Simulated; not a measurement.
# Re, a composed functional: a self-consistent calculation at fixed positions

Program: an electronic-structure code (development build), plane waves with its own PAW datasets. The system is an isolated atom, molecule or cluster in a periodic box.

## Input

Lengths are in Å, energies in eV and positions fractional. Keys for the starting density, mixing and convergence are left out.

```yaml
crystal:
  lattice:
    - [9.966527, 0.0, 0.0]
    - [0.0, 9.981969, 0.0]
    - [0.0, 0.0, 9.426642]
  atoms:
    - { symbol: Re, position: [0.962648, 0.363085, 0.057774] }
kpoints:
  mp_grid: { grid: [1, 1, 1], shift: [0.0, 0.0, 0.0] }
magnetization:
  spin_polarized: false
scf:
  occupations: { method: fermi_dirac }
  lower_state_search: "off"
hamiltonian:
  pseudopotentials: { kind: paw }
  xc: { exchange: r2scan, correlation: pbe }
basis:
  ecutwfc: 500
```

## Result

- Free energy: -10866.1082 eV per cell, -10866.1082 eV per atom (its zero depends on the PAW datasets)
- Energy extrapolated to zero smearing: -10865.7601 eV per cell
- Valence electrons: 15
- k-points at the start of the run: 1
- Spin: not polarised

Electrons near each atom are the smooth valence density's integral over a sphere (radii in Å: Re 1.40). The spheres may overlap, only waves up to 11 Å⁻¹ are summed, and the values aren't ionic charges.

| Atom | Electrons |
|---|---|
| Re 1 | 12.87 |

Long-wave Fourier components of the smooth valence density, as its integral over the cell times exp(-iG·r), in electrons:

| h k l | d, Å | Re | Im |
|---|---|---|---|
| 0 1 0 | 9.982 | -9.15 | -10.6 |
| 1 0 0 | 9.966 | 13.6 | 3.26 |
| 0 0 1 | 9.427 | 13.0 | -4.94 |
| 1 1 0 | 7.053 | -6.03 | -11.7 |
| 1 -1 0 | 7.053 | -10.7 | 7.70 |
| 0 1 1 | 6.854 | -11.5 | -6.23 |
| 0 1 -1 | 6.854 | -4.45 | -12.3 |
| 1 0 1 | 6.849 | 12.9 | -1.67 |
| 1 0 -1 | 6.849 | 10.8 | 7.35 |
| 1 1 1 | 5.647 | -9.14 | -8.21 |
| 1 1 -1 | 5.647 | -1.38 | -12.2 |
| 1 -1 1 | 5.647 | -6.76 | 10.3 |
| 1 -1 -1 | 5.647 | -11.9 | 3.19 |
| 0 2 0 | 4.991 | -1.74 | 11.5 |

A later search on this cell and these settings reached a state 871 meV per atom lower, so the state above isn't the ground state.
